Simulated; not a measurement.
# Fe, PBE: a self-consistent calculation at fixed positions

Program: an electronic-structure code (development build), plane waves with its own PAW datasets. The system is an isolated atom, molecule or cluster in a periodic box.

## Input

Lengths are in Å, energies in eV and positions fractional. Keys for the starting density, mixing and convergence are left out.

```yaml
crystal:
  lattice:
    - [10.759313, 0.0, 0.0]
    - [0.0, 10.786095, 0.0]
    - [0.0, 0.0, 10.742134]
  atoms:
    - { symbol: Fe, position: [0.5, 0.5, 0.5], spin: 4.0 }
kpoints:
  mp_grid: { grid: [1, 1, 1], shift: [0.0, 0.0, 0.0] }
magnetization:
  spin_polarized: true
scf:
  occupations: { method: methfessel_paxton, width: 0.1577 }
hamiltonian:
  pseudopotentials: { kind: paw }
  xc: pbe
basis:
  ecutwfc: 420
```

## Result

- Free energy: -4475.5638 eV per cell, -4475.5638 eV per atom (its zero depends on the PAW datasets)
- Energy extrapolated to zero smearing: -4475.5690 eV per cell
- Valence electrons: 16
- k-points at the start of the run: 1
- Spin: collinear
- Total spin moment of the cell: about 4.0 μB

Electrons near each atom are the smooth valence density's integral over a sphere (radii in Å: Fe 1.40). The spheres may overlap, only waves up to 11 Å⁻¹ are summed, and the values aren't ionic charges. The spin moments are the program's own, from other spheres that don't overlap.

| Atom | Electrons | Spin moment, μB |
|---|---|---|
| Fe 1 | 14.73 | 4.00 |

Long-wave Fourier components of the smooth valence density, as its integral over the cell times exp(-iG·r), in electrons:

| h k l | d, Å | Re | Im |
|---|---|---|---|
| 0 1 0 | 10.786 | -15.4 | 0.00 |
| 1 0 0 | 10.759 | -15.5 | 0.00 |
| 0 0 1 | 10.742 | -15.4 | 0.00 |
| 1 1 0 | 7.617 | 15.0 | 0.00 |
| 1 -1 0 | 7.617 | 15.0 | 0.00 |
| 0 1 1 | 7.611 | 14.9 | 0.00 |
| 0 1 -1 | 7.611 | 14.9 | 0.00 |
| 1 0 1 | 7.602 | 15.0 | 0.00 |
| 1 0 -1 | 7.602 | 15.0 | 0.00 |
| 1 1 1 | 6.214 | -14.5 | 0.00 |
| 1 1 -1 | 6.214 | -14.5 | 0.00 |
| 1 -1 1 | 6.214 | -14.5 | 0.00 |
| 1 -1 -1 | 6.214 | -14.5 | 0.00 |
| 0 2 0 | 5.393 | 14.0 | 0.00 |

This state isn't known to be the ground state.
